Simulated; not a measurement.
# Be2Pd2, PBE0: a self-consistent calculation at fixed positions

Program: an electronic-structure code (development build), plane waves with its own PAW datasets. The cell is strained, with displaced atoms. It was generated, and needn't be a real material.

## Input

Lengths are in Å, energies in eV and positions fractional. Keys for the starting density, mixing and convergence are left out.

```yaml
crystal:
  lattice:
    - [5.74484, 0.004053, 0.007943]
    - [0.002027, 2.8826, -0.006492]
    - [0.003971, -0.006492, 2.890748]
  atoms:
    - { symbol: Be, position: [0.988922, 0.011056, 0.954739] }
    - { symbol: Be, position: [0.49164, 0.012894, 0.980334] }
    - { symbol: Pd, position: [0.247398, 0.521098, 0.499693] }
    - { symbol: Pd, position: [0.751979, 0.493489, 0.480304] }
kpoints:
  mp_grid: { grid: [2, 4, 4], shift: [0, 0, 0] }
magnetization:
  spin_polarized: false
scf:
  occupations: { method: fermi_dirac }
hamiltonian:
  pseudopotentials: { kind: paw }
  xc: pbe0
basis:
  ecutwfc: 420
```

## Result

The hybrid ran on the mesh above. Its free energy and density were then corrected to a 3×6×6 mesh, by adding the change that a PBE run showed between the two meshes.

- Free energy: -14137.5962 eV per cell, -3534.3991 eV per atom (its zero depends on the PAW datasets)
- Valence electrons: 40
- k-points at the start of the run: 20
- Spin: not polarised

Electrons near each atom are the smooth valence density's integral over a sphere (radii in Å: Be 1.31, Pd 1.40). The spheres may overlap, only waves up to 11 Å⁻¹ are summed, and the values aren't ionic charges.

| Atom | Electrons |
|---|---|
| Be 1 | 1.99 |
| Be 2 | 1.93 |
| Pd 3 | 17.48 |
| Pd 4 | 17.49 |

Long-wave Fourier components of the smooth valence density, as its integral over the cell times exp(-iG·r), in electrons:

| h k l | d, Å | Re | Im |
|---|---|---|---|
| 1 0 0 | 5.745 | 0.46 | 0.03 |
| 0 0 1 | 2.891 | -21.6 | -1.19 |
| 0 1 0 | 2.883 | -21.5 | 0.95 |
| 2 0 0 | 2.872 | -21.5 | 0.05 |
| 1 0 1 | 2.585 | 0.94 | 0.13 |
| 1 0 -1 | 2.579 | -1.53 | 0.05 |
| 1 1 0 | 2.578 | 1.48 | -0.06 |
| 1 -1 0 | 2.575 | -2.05 | -0.10 |
| 0 1 -1 | 2.046 | 15.2 | -1.67 |
| 2 0 1 | 2.040 | 15.1 | 1.04 |
| 0 1 1 | 2.037 | 15.0 | 0.27 |
| 2 1 0 | 2.036 | 15.2 | -0.63 |
| 2 0 -1 | 2.035 | 15.0 | -0.89 |
| 2 -1 0 | 2.033 | 15.1 | 0.77 |

This state isn't known to be the ground state.
